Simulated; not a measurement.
# Tm2Br2, a composed functional: a self-consistent calculation at fixed positions

Program: an electronic-structure code (development build), plane waves with its own PAW datasets. The cell is a known structure type with other elements put in, then strained and with its atoms displaced. It was generated, and needn't be a real material.

## Input

Lengths are in Å, energies in eV and positions fractional. Keys for the starting density, mixing and convergence are left out.

```yaml
crystal:
  lattice:
    - [3.746394, -0.024087, 0.038682]
    - [-1.894057, 3.195065, 0.120705]
    - [-1.776829, 1.504989, 9.938269]
  atoms:
    - { symbol: Tm, position: [0.269457, 0.783436, 0.646855] }
    - { symbol: Tm, position: [0.803421, 0.227662, 0.374294] }
    - { symbol: Br, position: [0.337469, 0.553206, 0.157749] }
    - { symbol: Br, position: [0.616084, 0.377481, 0.833455] }
kpoints:
  mp_grid: { grid: [6, 6, 2], shift: [0.5, 0.5, 0.0] }
magnetization:
  spin_polarized: false
scf:
  occupations: { method: gaussian, width: 0.0113 }
  lower_state_search: "off"
hamiltonian:
  pseudopotentials: { kind: paw }
  xc:
    exchange: { pbe: { weight: 1.0, kappa: 0.62, mu: 0.1309 } }
    correlation: lyp
basis:
  ecutwfc: 420
```

## Result

- Free energy: -31028.1255 eV per cell, -7757.0314 eV per atom (its zero depends on the PAW datasets)
- Energy extrapolated to zero smearing: -31028.1224 eV per cell
- Valence electrons: 60
- k-points at the start of the run: 36
- Spin: not polarised

Electrons near each atom are the smooth valence density's integral over a sphere (radii in Å: Tm 1.40, Br 1.40). The spheres may overlap, only waves up to 11 Å⁻¹ are summed, and the values aren't ionic charges.

| Atom | Electrons |
|---|---|
| Tm 1 | 20.96 |
| Tm 2 | 20.89 |
| Br 3 | 6.06 |
| Br 4 | 6.14 |

Long-wave Fourier components of the smooth valence density, as its integral over the cell times exp(-iG·r), in electrons:

| h k l | d, Å | Re | Im |
|---|---|---|---|
| 0 0 1 | 9.881 | -21.9 | 2.07 |
| 0 0 2 | 4.940 | -9.86 | 0.37 |
| 0 0 3 | 3.294 | 20.5 | -6.09 |
| 1 -1 -1 | 3.236 | 8.65 | -1.25 |
| 1 0 0 | 3.209 | -0.72 | -1.41 |
| 0 1 1 | 3.160 | -27.7 | 2.82 |
| 1 -1 0 | 3.154 | -29.6 | 5.95 |
| 0 1 0 | 3.127 | 0.41 | -1.33 |
| 1 0 -1 | 3.093 | -24.0 | 4.52 |
| 1 0 1 | 3.012 | 15.0 | -7.29 |
| 1 -1 -2 | 3.002 | 7.63 | -0.12 |
| 0 1 2 | 2.906 | 33.5 | -3.67 |
| 0 1 -1 | 2.829 | 14.9 | -0.25 |
| 1 -1 1 | 2.817 | 29.4 | -6.80 |

This state isn't known to be the ground state.
